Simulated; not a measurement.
# Ir, PBE: a self-consistent calculation at fixed positions

Program: an electronic-structure code (development build), plane waves with its own PAW datasets. The system is an isolated atom, molecule or cluster in a periodic box.

## Input

Lengths are in Å, energies in eV and positions fractional. Keys for the starting density, mixing and convergence are left out.

```yaml
crystal:
  lattice:
    - [7.512698, 0.0, 0.0]
    - [0.0, 9.50521, 0.0]
    - [0.0, 0.0, 8.591313]
  atoms:
    - { symbol: Ir, position: [0.616649, 0.933328, 0.657584] }
kpoints:
  mp_grid: { grid: [1, 1, 1], shift: [0.0, 0.0, 0.0] }
magnetization:
  spin_polarized: false
scf:
  occupations: { method: fermi_dirac }
  lower_state_search: "off"
hamiltonian:
  pseudopotentials: { kind: paw }
  xc: pbe
basis:
  ecutwfc: 420
```

## Result

- Free energy: -11927.1047 eV per cell, -11927.1047 eV per atom (its zero depends on the PAW datasets)
- Energy extrapolated to zero smearing: -11926.7726 eV per cell
- Valence electrons: 17
- k-points at the start of the run: 1
- Spin: not polarised

Electrons near each atom are the smooth valence density's integral over a sphere (radii in Å: Ir 1.40). The spheres may overlap, only waves up to 11 Å⁻¹ are summed, and the values aren't ionic charges.

| Atom | Electrons |
|---|---|
| Ir 1 | 15.27 |

Long-wave Fourier components of the smooth valence density, as its integral over the cell times exp(-iG·r), in electrons:

| h k l | d, Å | Re | Im |
|---|---|---|---|
| 0 1 0 | 9.505 | 14.6 | 6.49 |
| 0 0 1 | 8.591 | -8.65 | 13.2 |
| 1 0 0 | 7.513 | -11.4 | 10.3 |
| 0 1 1 | 6.374 | -12.5 | 8.03 |
| 0 1 -1 | 6.374 | -2.39 | -14.7 |
| 1 1 0 | 5.894 | -13.8 | 4.49 |
| 1 -1 0 | 5.894 | -5.91 | 13.3 |
| 1 0 1 | 5.655 | -2.17 | -14.2 |
| 1 0 -1 | 5.655 | 13.9 | 3.65 |
| 1 1 1 | 4.860 | 3.58 | -13.1 |
| 1 1 -1 | 4.860 | 10.6 | 8.49 |
| 1 -1 1 | 4.860 | -7.34 | -11.4 |
| 1 -1 -1 | 4.860 | 13.4 | -2.19 |
| 0 2 0 | 4.753 | 9.00 | 9.99 |

This state isn't known to be the ground state.
